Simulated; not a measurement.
# Lu2Si2Al, PBE: a self-consistent calculation at fixed positions

Program: an electronic-structure code (development build), plane waves with its own PAW datasets. The cell matches entry 1526754 of the Crystallography Open Database, at 1.017 times its volume per atom.

## Input

Lengths are in Å, energies in eV and positions fractional. Keys for the starting density, mixing and convergence are left out.

```yaml
crystal:
  lattice:
    - [0.0, 0.0, 4.023966]
    - [4.232154, -2.84725, 2.011983]
    - [4.232154, 2.84725, -2.011983]
  atoms:
    - { symbol: Lu, position: [0.5, 0.71113, 0.71113] }
    - { symbol: Lu, position: [0.5, 0.28887, 0.28887] }
    - { symbol: Si, position: [0.7893, 0.7107, 0.2893] }
    - { symbol: Si, position: [0.2107, 0.2893, 0.7107] }
    - { symbol: Al, position: [0.0, 0.0, 0.0] }
kpoints:
  mp_grid: { grid: [6, 4, 4], shift: [0.5, 0.0, 0.0] }
magnetization:
  spin_polarized: false
scf:
  occupations: { method: fermi_dirac }
  lower_state_search: "off"
hamiltonian:
  pseudopotentials: { kind: paw }
  xc: pbe
basis:
  ecutwfc: 420
```

## Result

- Free energy: -31277.4036 eV per cell, -6255.4807 eV per atom (its zero depends on the PAW datasets)
- Energy extrapolated to zero smearing: -31277.3712 eV per cell
- Valence electrons: 61
- k-points at the start of the run: 30
- Spin: not polarised

Electrons near each atom are the smooth valence density's integral over a sphere (radii in Å: Lu 1.40, Si 1.40, Al 1.40). The spheres may overlap, only waves up to 11 Å⁻¹ are summed, and the values aren't ionic charges.

| Atom | Electrons |
|---|---|
| Lu 1 | 22.92 |
| Lu 2 | 22.92 |
| Si 3 | 3.53 |
| Si 4 | 3.53 |
| Al 5 | 2.17 |

Long-wave Fourier components of the smooth valence density, as its integral over the cell times exp(-iG·r), in electrons:

| h k l | d, Å | Re | Im |
|---|---|---|---|
| 0 0 1 | 4.725 | -9.78 | 0.00 |
| 0 1 0 | 4.725 | -9.78 | 0.00 |
| 0 1 1 | 4.232 | -30.1 | 0.00 |
| 1 0 -1 | 3.634 | 6.71 | 0.00 |
| 1 1 0 | 3.634 | 6.71 | 0.00 |
| 1 0 0 | 3.286 | -34.7 | 0.00 |
| 1 1 -1 | 3.286 | -34.7 | 0.00 |
| 0 1 -1 | 2.847 | 31.9 | 0.00 |
| 1 0 -2 | 2.596 | 28.1 | 0.00 |
| 1 1 1 | 2.596 | 28.1 | 0.00 |
| 1 2 0 | 2.596 | 28.1 | 0.00 |
| 1 -1 -1 | 2.596 | 28.1 | 0.00 |
| 0 1 2 | 2.528 | 20.3 | 0.00 |
| 0 2 1 | 2.528 | 20.3 | 0.00 |

This state isn't known to be the ground state.
